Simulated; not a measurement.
# Ru2Si2Se, Hartree-Fock: a self-consistent calculation at fixed positions

Program: an electronic-structure code (development build), plane waves with its own PAW datasets. The cell is a known structure type with other elements put in, at an estimated volume. It was generated, and needn't be a real material.

## Input

Lengths are in Å, energies in eV and positions fractional. Keys for the starting density, mixing and convergence are left out.

```yaml
crystal:
  lattice:
    - [0.0, 4.094751, 0.0]
    - [4.094751, 0.0, 0.0]
    - [2.047375, 2.047375, -4.758395]
  atoms:
    - { symbol: Ru, position: [0.75, 0.25, 0.5] }
    - { symbol: Ru, position: [0.25, 0.75, 0.5] }
    - { symbol: Si, position: [0.375, 0.375, 0.25] }
    - { symbol: Si, position: [0.625, 0.625, 0.75] }
    - { symbol: Se, position: [0.0, 0.0, 0.0] }
kpoints:
  mp_grid: { grid: [3, 3, 2], shift: [0, 0, 0] }
magnetization:
  spin_polarized: false
scf:
  occupations: { method: fermi_dirac }
hamiltonian:
  pseudopotentials: { kind: paw }
  xc: hf
basis:
  ecutwfc: 420
```

## Result

The hybrid ran on the mesh above. Its free energy and density were then corrected to a 5×5×4 mesh, by adding the change that a PBE run showed between the two meshes.

- Free energy: -18316.2337 eV per cell, -3663.2467 eV per atom (its zero depends on the PAW datasets)
- Valence electrons: 56
- k-points at the start of the run: 8
- Spin: not polarised

Electrons near each atom are the smooth valence density's integral over a sphere (radii in Å: Ru 1.40, Si 1.40, Se 1.40). The spheres may overlap, only waves up to 11 Å⁻¹ are summed, and the values aren't ionic charges.

| Atom | Electrons |
|---|---|
| Ru 1 | 15.48 |
| Ru 2 | 15.48 |
| Si 3 | 3.95 |
| Si 4 | 3.95 |
| Se 5 | 14.74 |

Long-wave Fourier components of the smooth valence density, as its integral over the cell times exp(-iG·r), in electrons:

| h k l | d, Å | Re | Im |
|---|---|---|---|
| 0 0 1 | 4.758 | -12.4 | 0.00 |
| 0 1 0 | 3.761 | 9.78 | 0.00 |
| 1 0 0 | 3.761 | 9.78 | 0.00 |
| 0 1 1 | 3.761 | 9.69 | 0.00 |
| 1 0 1 | 3.761 | 9.69 | 0.00 |
| 1 -1 0 | 2.895 | -6.23 | 0.00 |
| 1 1 1 | 2.895 | -6.35 | 0.00 |
| 0 1 -1 | 2.508 | 10.3 | 0.00 |
| 1 0 -1 | 2.508 | 10.3 | 0.00 |
| 0 1 2 | 2.508 | 10.4 | 0.00 |
| 1 0 2 | 2.508 | 10.4 | 0.00 |
| 1 1 0 | 2.474 | 24.9 | 0.00 |
| 1 -1 1 | 2.474 | 25.1 | 0.00 |
| 1 -1 -1 | 2.474 | 25.1 | 0.00 |

This state isn't known to be the ground state.
